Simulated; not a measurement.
# Yb2P2O8, LDA: a self-consistent calculation at fixed positions

Program: an electronic-structure code (development build), plane waves with its own PAW datasets. The cell is a slab in vacuum. It was generated, and needn't be a real material.

## Input

Lengths are in Å, energies in eV and positions fractional. Keys for the starting density, mixing and convergence are left out.

```yaml
crystal:
  lattice:
    - [5.716839, 0.0, 0.0]
    - [-0.808328, 8.973887, 0.0]
    - [0.0, 0.0, 19.39089924]
  atoms:
    - { symbol: Yb, position: [0.773373, 0.414497, 0.46913079] }
    - { symbol: Yb, position: [0.906131, 0.992847, 0.49905841] }
    - { symbol: P, position: [0.236087, 0.23779, 0.56165004] }
    - { symbol: P, position: [0.0625, 0.618797, 0.53737848] }
    - { symbol: O, position: [0.037907, 0.270606, 0.51675742] }
    - { symbol: O, position: [0.877073, 0.530774, 0.56062241] }
    - { symbol: O, position: [0.594275, 0.593306, 0.43834997] }
    - { symbol: O, position: [0.134594, 0.55134, 0.46563225] }
    - { symbol: O, position: [0.690598, 0.13872, 0.45020903] }
    - { symbol: O, position: [0.595988, 0.820318, 0.5009008] }
    - { symbol: O, position: [0.08225, 0.799942, 0.53440914] }
    - { symbol: O, position: [0.47724, 0.330646, 0.54583007] }
kpoints:
  mp_grid: { grid: [3, 2, 1], shift: [0.0, 0.0, 0.0] }
magnetization:
  spin_polarized: false
scf:
  occupations: { method: fermi_dirac }
  lower_state_search: "off"
hamiltonian:
  pseudopotentials: { kind: paw }
  xc: lda
efield:
  axis: 3
  dipole_correction: true
  amplitude: -0.197
basis:
  ecutwfc: 420
```

## Result

- Free energy: -33007.6518 eV per cell, -2750.6376 eV per atom (its zero depends on the PAW datasets)
- Energy extrapolated to zero smearing: -33007.3549 eV per cell
- Valence electrons: 106
- k-points at the start of the run: 4
- Spin: not polarised

Electrons near each atom are the smooth valence density's integral over a sphere (radii in Å: Yb 1.40, P 1.39, O 0.95). The spheres may overlap, only waves up to 11 Å⁻¹ are summed, and the values aren't ionic charges.

| Atom | Electrons |
|---|---|
| Yb 1 | 22.25 |
| Yb 2 | 22.10 |
| P 3 | 6.94 |
| P 4 | 8.70 |
| O 5 | 5.89 |
| O 6 | 6.08 |
| O 7 | 5.31 |
| O 8 | 5.72 |
| O 9 | 5.45 |
| O 10 | 5.25 |
| O 11 | 5.70 |
| O 12 | 5.73 |

Long-wave Fourier components of the smooth valence density, as its integral over the cell times exp(-iG·r), in electrons:

| h k l | d, Å | Re | Im |
|---|---|---|---|
| 0 0 1 | 19.391 | -102 | -1.28 |
| 0 0 2 | 9.695 | 91.4 | 2.82 |
| 0 1 0 | 8.974 | -11.4 | -10.1 |
| 0 1 1 | 8.144 | 9.53 | 11.8 |
| 0 1 -1 | 8.144 | 10.6 | 7.38 |
| 0 1 2 | 6.586 | -4.99 | -12.5 |
| 0 1 -2 | 6.586 | -7.64 | -3.79 |
| 0 0 3 | 6.464 | -75.8 | -4.71 |
| 1 0 0 | 5.694 | 24.7 | 33.9 |
| 1 0 1 | 5.463 | -17.5 | -29.7 |
| 1 0 -1 | 5.463 | -31.4 | -36.3 |
| 0 1 3 | 5.245 | -1.61 | 12.5 |
| 0 1 -3 | 5.245 | 3.36 | -0.27 |
| 1 -1 0 | 5.016 | 0.71 | -5.15 |

This state isn't known to be the ground state.
